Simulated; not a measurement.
# HoSi2Pt2, PBE: a self-consistent calculation at fixed positions

Program: an electronic-structure code (development build), plane waves with its own PAW datasets. The cell is strained, with displaced atoms. It was generated, and needn't be a real material.

## Input

Lengths are in Å, energies in eV and positions fractional. Keys for the starting density, mixing and convergence are left out.

```yaml
crystal:
  lattice:
    - [-0.01059, 4.231371, -0.046841]
    - [4.007719, -0.01059, 0.038859]
    - [1.952507, 2.165909, -4.953814]
  atoms:
    - { symbol: Ho, position: [0.054095, 0.991238, 0.987749], spin: 4.0 }
    - { symbol: Si, position: [0.430754, 0.403915, 0.182894], spin: 0.0 }
    - { symbol: Si, position: [0.547839, 0.604631, 0.78086], spin: 0.0 }
    - { symbol: Pt, position: [0.717127, 0.297695, 0.505345], spin: 0.0 }
    - { symbol: Pt, position: [0.341951, 0.733601, 0.4513], spin: 0.0 }
kpoints:
  mp_grid: { grid: [5, 5, 4], shift: [0.0, 0.0, 0.5] }
magnetization:
  spin_polarized: true
scf:
  occupations: { method: fermi_dirac }
hamiltonian:
  pseudopotentials: { kind: paw }
  xc: pbe
basis:
  ecutwfc: 420
```

## Result

- Free energy: -37639.1601 eV per cell, -7527.8320 eV per atom (its zero depends on the PAW datasets)
- Energy extrapolated to zero smearing: -37639.0948 eV per cell
- Valence electrons: 65
- k-points at the start of the run: 50
- Spin: collinear
- Total spin moment of the cell: about 3.6 μB

Electrons near each atom are the smooth valence density's integral over a sphere (radii in Å: Ho 1.40, Si 1.40, Pt 1.40). The spheres may overlap, only waves up to 11 Å⁻¹ are summed, and the values aren't ionic charges. The spin moments are the program's own, from other spheres that don't overlap.

| Atom | Electrons | Spin moment, μB |
|---|---|---|
| Ho 1 | 18.96 | 3.60 |
| Si 2 | 4.12 | 0.00 |
| Si 3 | 4.36 | 0.00 |
| Pt 4 | 17.37 | 0.00 |
| Pt 5 | 17.43 | 0.00 |

Long-wave Fourier components of the smooth valence density, as its integral over the cell times exp(-iG·r), in electrons:

| h k l | d, Å | Re | Im |
|---|---|---|---|
| 0 0 1 | 4.948 | -9.99 | -2.43 |
| 1 0 1 | 3.922 | 18.7 | -4.87 |
| 1 0 0 | 3.859 | 1.32 | -3.63 |
| 0 1 0 | 3.739 | 7.33 | 1.45 |
| 0 1 1 | 3.690 | 21.7 | 2.12 |
| 1 -1 0 | 2.916 | -3.28 | -3.38 |
| 1 1 1 | 2.902 | -6.02 | 0.71 |
| 1 0 2 | 2.630 | 11.7 | -2.16 |
| 1 0 -1 | 2.574 | 20.3 | -7.98 |
| 0 1 -1 | 2.571 | 12.8 | -0.42 |
| 1 -1 1 | 2.545 | 28.0 | -2.90 |
| 0 1 2 | 2.523 | 2.59 | 0.89 |
| 1 1 2 | 2.505 | 29.3 | -1.73 |
| 1 1 0 | 2.502 | 28.6 | -8.15 |

This state isn't known to be the ground state. An open f shell has many self-consistent states, and a run often ends in a higher one.
